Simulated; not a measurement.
# O7SrSn2B2, r2SCAN: a self-consistent calculation at fixed positions

Program: an electronic-structure code (development build), plane waves with its own PAW datasets. The cell is a known structure type with other elements put in, then strained and with its atoms displaced. It was generated, and needn't be a real material.

## Input

Lengths are in Å, energies in eV and positions fractional. Keys for the starting density, mixing and convergence are left out.

```yaml
crystal:
  lattice:
    - [2.569245, 4.503335, -0.117996]
    - [-2.639278, 4.543768, -0.07624]
    - [-0.044593, -3.198153, 8.891659]
  atoms:
    - { symbol: O, position: [0.503771, 0.49903, 0.500624] }
    - { symbol: O, position: [0.31276, 0.966458, 0.796504] }
    - { symbol: O, position: [0.51022, 0.318171, 0.793904] }
    - { symbol: O, position: [0.951206, 0.512218, 0.789465] }
    - { symbol: O, position: [0.478624, 0.035418, 0.19809] }
    - { symbol: O, position: [0.048767, 0.672502, 0.209233] }
    - { symbol: O, position: [0.68184, 0.489652, 0.207955] }
    - { symbol: Sr, position: [0.997375, 0.99817, 0.001714] }
    - { symbol: Sn, position: [0.561355, 0.58615, 0.710594] }
    - { symbol: Sn, position: [0.436345, 0.419011, 0.29458] }
    - { symbol: B, position: [0.743224, 0.728795, 0.20775] }
    - { symbol: B, position: [0.275397, 0.262263, 0.78734] }
kpoints:
  mp_grid: { grid: [4, 4, 2], shift: [0.0, 0.0, 0.0] }
magnetization:
  spin_polarized: false
scf:
  occupations: { method: fermi_dirac }
  lower_state_search: "off"
hamiltonian:
  pseudopotentials: { kind: paw }
  xc: r2scan
basis:
  ecutwfc: 500
```

## Result

- Free energy: -19927.6000 eV per cell, -1660.6333 eV per atom (its zero depends on the PAW datasets)
- Energy extrapolated to zero smearing: -19927.5637 eV per cell
- Valence electrons: 86
- k-points at the start of the run: 20
- Spin: not polarised

Electrons near each atom are the smooth valence density's integral over a sphere (radii in Å: O 0.95, Sr 1.40, Sn 1.40, B 1.15). The spheres may overlap, only waves up to 11 Å⁻¹ are summed, and the values aren't ionic charges.

| Atom | Electrons |
|---|---|
| O 1 | 5.89 |
| O 2 | 5.90 |
| O 3 | 5.94 |
| O 4 | 5.92 |
| O 5 | 5.88 |
| O 6 | 5.93 |
| O 7 | 5.89 |
| Sr 8 | 7.91 |
| Sn 9 | 13.53 |
| Sn 10 | 13.47 |
| B 11 | 4.21 |
| B 12 | 4.32 |

Long-wave Fourier components of the smooth valence density, as its integral over the cell times exp(-iG·r), in electrons:

| h k l | d, Å | Re | Im |
|---|---|---|---|
| 0 0 1 | 8.820 | 6.99 | 0.11 |
| 1 1 -1 | 4.487 | -23.1 | -0.07 |
| 0 1 0 | 4.473 | -22.2 | 0.20 |
| 0 0 2 | 4.410 | -36.1 | 0.03 |
| 1 0 0 | 4.393 | -23.0 | -0.32 |
| 0 1 -1 | 4.307 | 15.8 | -0.33 |
| 1 0 -1 | 4.290 | 13.7 | 0.22 |
| 1 1 0 | 4.223 | 13.3 | -0.69 |
| 1 1 -2 | 3.808 | 15.8 | -0.15 |
| 0 1 1 | 3.733 | 14.0 | 0.45 |
| 1 0 1 | 3.651 | 14.3 | -0.39 |
| 1 0 -2 | 3.480 | 10.6 | 0.67 |
| 0 1 -2 | 3.460 | 9.66 | 0.28 |
| 1 1 1 | 3.367 | 10.1 | -0.36 |

This state isn't known to be the ground state.
